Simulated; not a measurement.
# B2Re, a composed functional: a self-consistent calculation at fixed positions

Program: an electronic-structure code (development build), plane waves with its own PAW datasets. The cell is a known structure type with other elements put in, at an estimated volume. It was generated, and needn't be a real material.

## Input

Lengths are in Å, energies in eV and positions fractional. Keys for the starting density, mixing and convergence are left out.

```yaml
crystal:
  lattice:
    - [2.820038, 0.0, 0.0]
    - [-1.410019, 2.442229, 0.0]
    - [0.0, 0.0, 3.045642]
  atoms:
    - { symbol: B, position: [0.3333, 0.6667, 0.5] }
    - { symbol: B, position: [0.6666, 0.3333, 0.5] }
    - { symbol: Re, position: [0.0, 0.0, 0.0] }
kpoints:
  mp_grid: { grid: [7, 7, 6], shift: [0.0, 0.0, 0.5] }
magnetization:
  spin_polarized: false
scf:
  occupations: { method: fermi_dirac, width: 0.1494 }
  lower_state_search: "off"
hamiltonian:
  pseudopotentials: { kind: paw }
  xc:
    exchange: { pbe: { weight: 1.0, kappa: 1.11, mu: 0.1297 } }
    correlation: pbesol
basis:
  ecutwfc: 420
```

## Result

- Free energy: -11054.1007 eV per cell, -3684.7002 eV per atom (its zero depends on the PAW datasets)
- Energy extrapolated to zero smearing: -11054.0643 eV per cell
- Valence electrons: 21
- k-points at the start of the run: 48
- Spin: not polarised

Electrons near each atom are the smooth valence density's integral over a sphere (radii in Å: B 1.15, Re 1.40). The spheres may overlap, only waves up to 11 Å⁻¹ are summed, and the values aren't ionic charges.

| Atom | Electrons |
|---|---|
| B 1 | 4.32 |
| B 2 | 4.32 |
| Re 3 | 14.87 |

Long-wave Fourier components of the smooth valence density, as its integral over the cell times exp(-iG·r), in electrons:

| h k l | d, Å | Re | Im |
|---|---|---|---|
| 0 0 1 | 3.046 | 5.42 | 0.00 |
| 0 1 0 | 2.442 | 5.40 | 0.00 |
| 1 0 0 | 2.442 | 5.40 | 0.00 |
| 1 -1 0 | 2.442 | 5.40 | 0.00 |
| 0 1 1 | 1.905 | 4.63 | 0.00 |
| 0 1 -1 | 1.905 | 4.63 | 0.00 |
| 1 0 1 | 1.905 | 4.63 | 0.00 |
| 1 0 -1 | 1.905 | 4.63 | 0.00 |
| 1 -1 1 | 1.905 | 4.63 | 0.00 |
| 1 -1 -1 | 1.905 | 4.63 | 0.00 |
| 0 0 2 | 1.523 | 2.61 | 0.00 |
| 1 1 0 | 1.410 | 1.87 | 0.00 |
| 1 -2 0 | 1.410 | 1.87 | 0.00 |
| 2 -1 0 | 1.410 | 1.87 | 0.00 |

This state isn't known to be the ground state.
